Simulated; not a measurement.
# Ge2ThRu2, PBE with spin-orbit coupling: a self-consistent calculation at fixed positions

Program: an electronic-structure code (development build), plane waves with its own PAW datasets. The cell matches entry 1539361 of the Crystallography Open Database, at 0.977 times its volume per atom.

## Input

Lengths are in Å, energies in eV and positions fractional. Keys for the starting density, mixing and convergence are left out.

```yaml
crystal:
  lattice:
    - [0.0, 4.230593, 0.0]
    - [4.230593, 0.0, 0.0]
    - [2.115297, 2.115297, -4.932054]
  atoms:
    - { symbol: Ge, position: [0.375, 0.375, 0.25] }
    - { symbol: Ge, position: [0.625, 0.625, 0.75] }
    - { symbol: Th, position: [0.0, 0.0, 0.0] }
    - { symbol: Ru, position: [0.75, 0.25, 0.5], spin: 2, spin_axis: [0.36671, 0.36671, -0.85502] }
    - { symbol: Ru, position: [0.25, 0.75, 0.5], spin: 2, spin_axis: [0.36671, 0.36671, -0.85502] }
kpoints:
  mp_grid: { grid: [5, 5, 4], shift: [0.0, 0.0, 0.0] }
magnetization:
  noncollinear: true
  spin_orbit: true
scf:
  occupations: { method: fermi_dirac }
hamiltonian:
  pseudopotentials: { kind: paw_fr }
  xc: pbe
basis:
  ecutwfc: 420
```

## Result

- Free energy: -33660.9692 eV per cell, -6732.1938 eV per atom (its zero depends on the PAW datasets)
- Energy extrapolated to zero smearing: -33660.9252 eV per cell
- Valence electrons: 72
- k-points at the start of the run: 33
- Spin: spinor wavefunctions, with every site's spin moment under 0.01 μB

Electrons near each atom are the smooth valence density's integral over a sphere (radii in Å: Ge 1.40, Th 1.40, Ru 1.40). The spheres may overlap, only waves up to 11 Å⁻¹ are summed, and the values aren't ionic charges.

| Atom | Electrons |
|---|---|
| Ge 1 | 13.58 |
| Ge 2 | 13.58 |
| Th 3 | 8.51 |
| Ru 4 | 15.45 |
| Ru 5 | 15.45 |

Long-wave Fourier components of the smooth valence density, as its integral over the cell times exp(-iG·r), in electrons:

| h k l | d, Å | Re | Im |
|---|---|---|---|
| 0 0 1 | 4.932 | -18.8 | 0.00 |
| 0 1 1 | 3.888 | -9.68 | 0.00 |
| 1 0 1 | 3.888 | -9.68 | 0.00 |
| 0 1 0 | 3.888 | -9.68 | 0.00 |
| 1 0 0 | 3.888 | -9.68 | 0.00 |
| 1 -1 0 | 2.991 | 3.74 | 0.00 |
| 1 1 1 | 2.991 | 3.74 | 0.00 |
| 0 1 2 | 2.596 | 15.2 | 0.00 |
| 1 0 2 | 2.596 | 15.2 | 0.00 |
| 0 1 -1 | 2.596 | 15.2 | 0.00 |
| 1 0 -1 | 2.596 | 15.2 | 0.00 |
| 1 1 2 | 2.558 | 18.9 | 0.00 |
| 1 -1 1 | 2.558 | 18.9 | 0.00 |
| 1 -1 -1 | 2.558 | 18.9 | 0.00 |

This state isn't known to be the ground state.
